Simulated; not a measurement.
# Ce2, PBE with spin-orbit coupling: a self-consistent calculation at fixed positions

Program: an electronic-structure code (development build), plane waves with its own PAW datasets. The cell is strained, with displaced atoms. It was generated, and needn't be a real material.

## Input

Lengths are in Å, energies in eV and positions fractional. Keys for the starting density, mixing and convergence are left out.

```yaml
crystal:
  lattice:
    - [1.52097205, 3.05887365, -0.00991374]
    - [1.53991967, -3.06863292, 0.04250372]
    - [-0.05525762, 0.04577692, -5.31222082]
  atoms:
    - { symbol: Ce, position: [0.10406415, 0.88113423, 0.76027354], spin: 1, spin_axis: [-0.0104, 0.00862, -0.99991] }
    - { symbol: Ce, position: [0.90399675, 0.09464894, 0.24618014], spin: -1, spin_axis: [-0.0104, 0.00862, -0.99991] }
kpoints:
  mp_grid: { grid: [7, 7, 4], shift: [0.5, 0.0, 0.5] }
magnetization:
  noncollinear: true
  spin_orbit: true
scf:
  occupations: { method: gaussian, width: 0.1254 }
hamiltonian:
  pseudopotentials: { kind: paw_fr }
  xc: pbe
basis:
  ecutwfc: 420
```

## Result

- Free energy: -13162.8880 eV per cell, -6581.4440 eV per atom (its zero depends on the PAW datasets)
- Energy extrapolated to zero smearing: -13162.8674 eV per cell
- Valence electrons: 24
- k-points at the start of the run: 196
- Spin: spinor wavefunctions, with every site's spin moment under 0.01 μB

Electrons near each atom are the smooth valence density's integral over a sphere (radii in Å: Ce 1.40). The spheres may overlap, only waves up to 11 Å⁻¹ are summed, and the values aren't ionic charges.

| Atom | Electrons |
|---|---|
| Ce 1 | 9.72 |
| Ce 2 | 9.72 |

Long-wave Fourier components of the smooth valence density, as its integral over the cell times exp(-iG·r), in electrons:

| h k l | d, Å | Re | Im |
|---|---|---|---|
| 0 0 1 | 5.311 | 0.79 | -0.02 |
| 1 -1 0 | 3.063 | 2.58 | -0.26 |
| 0 1 0 | 2.744 | 6.04 | 0.46 |
| 1 0 0 | 2.731 | 6.18 | -0.16 |
| 1 -1 1 | 2.673 | 6.98 | -0.85 |
| 0 0 2 | 2.655 | -7.05 | 0.29 |
| 1 -1 -1 | 2.634 | -6.58 | 0.54 |
| 0 1 -1 | 2.465 | 3.90 | 0.38 |
| 1 0 -1 | 2.440 | -3.15 | 0.02 |
| 1 0 1 | 2.418 | 3.54 | -0.16 |
| 0 1 1 | 2.412 | -3.25 | -0.18 |
| 1 -1 2 | 2.024 | -0.53 | 0.08 |
| 1 -1 -2 | 1.990 | -0.96 | 0.06 |
| 0 1 -2 | 1.934 | -1.78 | -0.21 |

This state isn't known to be the ground state. An open f shell has many self-consistent states, and a run often ends in a higher one.
